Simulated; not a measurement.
# Fe2O4Ag2, a composed functional +U: a self-consistent calculation at fixed positions

Program: an electronic-structure code (development build), plane waves with its own PAW datasets. The cell is strained, with displaced atoms. It was generated, and needn't be a real material.

## Input

Lengths are in Å, energies in eV and positions fractional. Keys for the starting density, mixing and convergence are left out.

```yaml
crystal:
  lattice:
    - [1.468371, 2.607532, 0.016927]
    - [-1.549674, 2.654473, 0.039453]
    - [-0.091878, 0.132763, 12.049352]
  atoms:
    - { symbol: Fe, position: [0.97789, 0.001403, 0.003933] }
    - { symbol: Fe, position: [0.024786, 0.034872, 0.508611] }
    - { symbol: O, position: [0.316007, 0.336321, 0.078237] }
    - { symbol: O, position: [0.707856, 0.621213, 0.56681] }
    - { symbol: O, position: [0.316757, 0.351397, 0.43312] }
    - { symbol: O, position: [0.698205, 0.631713, 0.916873] }
    - { symbol: Ag, position: [0.338278, 0.27806, 0.245144] }
    - { symbol: Ag, position: [0.628168, 0.640134, 0.749034] }
kpoints:
  mp_grid: { grid: [7, 7, 2], shift: [0.5, 0.5, 0.0] }
magnetization:
  spin_polarized: false
scf:
  occupations: { method: fermi_dirac, width: 0.0804 }
  lower_state_search: "off"
hamiltonian:
  pseudopotentials: { kind: paw }
  xc: { exchange: { slater: 0.21, rpw86: 0.79 }, correlation: pbesol }
  hubbard:
    projectors: all-electron-ortho-atomic
    sites: [{ species: Fe, l: d, u_eff: 1.05 }]
basis:
  ecutwfc: 420
```

## Result

- Free energy: -26436.8583 eV per cell, -3304.6073 eV per atom (its zero depends on the PAW datasets)
- Energy extrapolated to zero smearing: -26436.7530 eV per cell
- Valence electrons: 94
- k-points at the start of the run: 50
- Spin: not polarised

Electrons near each atom are the smooth valence density's integral over a sphere (radii in Å: Fe 1.40, O 0.95, Ag 1.40). The spheres may overlap, only waves up to 11 Å⁻¹ are summed, and the values aren't ionic charges.

| Atom | Electrons |
|---|---|
| Fe 1 | 16.28 |
| Fe 2 | 17.09 |
| O 3 | 5.70 |
| O 4 | 5.76 |
| O 5 | 5.66 |
| O 6 | 5.64 |
| Ag 7 | 18.08 |
| Ag 8 | 18.09 |

Eigenvalues of the Hubbard occupation matrices (for one spin):

- Fe 1 3d: 0.31 0.32 0.85 0.85 0.88
- Fe 2 3d: 0.35 0.36 0.79 0.85 0.86

Long-wave Fourier components of the smooth valence density, as its integral over the cell times exp(-iG·r), in electrons:

| h k l | d, Å | Re | Im |
|---|---|---|---|
| 0 0 1 | 12.046 | 0.02 | 0.62 |
| 0 0 2 | 6.023 | 8.32 | -3.27 |
| 0 0 3 | 4.015 | -3.54 | 1.08 |
| 0 0 4 | 3.012 | 42.7 | -1.91 |
| 0 1 0 | 2.652 | 1.41 | -5.77 |
| 1 1 0 | 2.630 | 2.28 | -6.42 |
| 0 1 1 | 2.603 | -24.2 | -3.75 |
| 1 0 0 | 2.583 | 1.44 | -1.27 |
| 1 1 1 | 2.581 | 25.0 | 12.7 |
| 0 1 -1 | 2.577 | 25.7 | 7.12 |
| 1 1 -1 | 2.558 | -24.3 | -2.08 |
| 1 0 -1 | 2.526 | 23.3 | 3.68 |
| 1 0 1 | 2.524 | -23.6 | 1.36 |
| 0 1 2 | 2.449 | 20.9 | -2.27 |

This state isn't known to be the ground state.
